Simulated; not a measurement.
# SiF4, r2SCAN: a self-consistent calculation at fixed positions

Program: an electronic-structure code (development build), plane waves with its own PAW datasets. The cell matches entry 1010134 of the Crystallography Open Database, at 0.964 times its volume per atom.

## Input

Lengths are in Å, energies in eV and positions fractional. Keys for the starting density, mixing and convergence are left out.

```yaml
crystal:
  lattice:
    - [-2.6725157, 2.6725157, 2.6725157]
    - [2.6725157, -2.6725157, 2.6725157]
    - [2.6725157, 2.6725157, -2.6725157]
  atoms:
    - { symbol: Si, position: [0.0, 0.0, 0.0] }
    - { symbol: F, position: [0.344, 0.344, 0.344] }
    - { symbol: F, position: [0.656, 0.0, 0.0] }
    - { symbol: F, position: [0.0, 0.0, 0.656] }
    - { symbol: F, position: [0.0, 0.656, 0.0] }
kpoints:
  mp_grid: { grid: [5, 5, 5], shift: [0.5, 0.5, 0.5] }
magnetization:
  spin_polarized: false
scf:
  occupations: { method: fermi_dirac }
  lower_state_search: "off"
hamiltonian:
  pseudopotentials: { kind: paw }
  xc: r2scan
basis:
  ecutwfc: 500
```

## Result

- Free energy: -3883.3138 eV per cell, -776.6628 eV per atom (its zero depends on the PAW datasets)
- Energy extrapolated to zero smearing: -3883.3138 eV per cell
- Valence electrons: 32
- k-points at the start of the run: 10
- Spin: not polarised

Electrons near each atom are the smooth valence density's integral over a sphere (radii in Å: Si 1.40, F 0.96). The spheres may overlap, only waves up to 11 Å⁻¹ are summed, and the values aren't ionic charges.

| Atom | Electrons |
|---|---|
| Si 1 | 7.99 |
| F 2 | 6.82 |
| F 3 | 6.82 |
| F 4 | 6.82 |
| F 5 | 6.82 |

Long-wave Fourier components of the smooth valence density, as its integral over the cell times exp(-iG·r), in electrons:

| h k l | d, Å | Re | Im |
|---|---|---|---|
| 0 0 1 | 3.780 | 6.70 | 0.00 |
| 0 1 0 | 3.780 | 6.70 | 0.00 |
| 0 1 -1 | 3.780 | 6.70 | 0.00 |
| 1 0 0 | 3.780 | 6.70 | 0.00 |
| 1 0 -1 | 3.780 | 6.70 | 0.00 |
| 1 -1 0 | 3.780 | 6.70 | 0.00 |
| 1 1 -1 | 2.672 | -10.7 | 0.00 |
| 1 -1 1 | 2.672 | -10.7 | 0.00 |
| 1 -1 -1 | 2.672 | -10.7 | 0.00 |
| 0 1 1 | 2.182 | -1.95 | 11.4 |
| 0 1 -2 | 2.182 | -1.95 | 11.4 |
| 0 2 -1 | 2.182 | -1.95 | -11.4 |
| 1 0 1 | 2.182 | -1.95 | 11.4 |
| 1 0 -2 | 2.182 | -1.95 | 11.4 |

This state isn't known to be the ground state.
